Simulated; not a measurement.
# In2Sb4Eu2, a composed functional: a self-consistent calculation at fixed positions

Program: an electronic-structure code (development build), plane waves with its own PAW datasets. The cell is a known structure type with other elements put in, at an estimated volume. It was generated, and needn't be a real material.

## Input

Lengths are in Å, energies in eV and positions fractional. Keys for the starting density, mixing and convergence are left out.

```yaml
crystal:
  lattice:
    - [-4.07090159, 4.07090159, 3.53098101]
    - [4.07090159, -4.07090159, 3.53098101]
    - [4.07090159, 4.07090159, -3.53098101]
  atoms:
    - { symbol: In, position: [0.75, 0.25, 0.5] }
    - { symbol: In, position: [0.25, 0.75, 0.5] }
    - { symbol: Sb, position: [0.677, 0.177, 0.854] }
    - { symbol: Sb, position: [0.177, 0.323, 0.5] }
    - { symbol: Sb, position: [0.323, 0.823, 0.146] }
    - { symbol: Sb, position: [0.823, 0.677, 0.5] }
    - { symbol: Eu, position: [0.25, 0.25, 0.0] }
    - { symbol: Eu, position: [0.75, 0.75, 0.0] }
kpoints:
  mp_grid: { grid: [4, 4, 3], shift: [0.0, 0.0, 0.5] }
magnetization:
  spin_polarized: false
scf:
  occupations: { method: fermi_dirac }
hamiltonian:
  pseudopotentials: { kind: paw }
  xc: { exchange: r2scan, correlation: pbe }
basis:
  ecutwfc: 500
```

## Result

- Free energy: -54766.0016 eV per cell, -6845.7502 eV per atom (its zero depends on the PAW datasets)
- Energy extrapolated to zero smearing: -54765.9099 eV per cell
- Valence electrons: 120
- k-points at the start of the run: 26 (the crystal's symmetry wasn't imposed)
- Spin: not polarised

Electrons near each atom are the smooth valence density's integral over a sphere (radii in Å: In 1.40, Sb 1.40, Eu 1.40). The spheres may overlap, only waves up to 11 Å⁻¹ are summed, and the values aren't ionic charges.

| Atom | Electrons |
|---|---|
| In 1 | 11.64 |
| In 2 | 11.64 |
| Sb 3 | 13.23 |
| Sb 4 | 13.23 |
| Sb 5 | 13.23 |
| Sb 6 | 13.23 |
| Eu 7 | 14.59 |
| Eu 8 | 14.59 |

Long-wave Fourier components of the smooth valence density, as its integral over the cell times exp(-iG·r), in electrons:

| h k l | d, Å | Re | Im |
|---|---|---|---|
| 0 0 1 | 5.757 | -3.87 | 0.00 |
| 1 -1 0 | 5.757 | -3.87 | 0.00 |
| 1 -1 1 | 4.071 | 15.7 | 0.00 |
| 1 -1 -1 | 4.071 | 15.7 | 0.00 |
| 1 1 -1 | 3.531 | 1.77 | 0.00 |
| 0 1 1 | 3.236 | 27.0 | 0.00 |
| 0 1 -2 | 3.236 | -27.0 | 0.00 |
| 1 0 1 | 3.236 | -27.0 | 0.00 |
| 1 0 -2 | 3.236 | 27.0 | 0.00 |
| 1 -2 0 | 3.236 | -27.0 | 0.00 |
| 1 -2 1 | 3.236 | 27.0 | 0.00 |
| 2 -1 0 | 3.236 | 27.0 | 0.00 |
| 2 -1 -1 | 3.236 | -27.0 | 0.00 |
| 0 2 -1 | 3.010 | -10.9 | 0.00 |

This state isn't known to be the ground state.
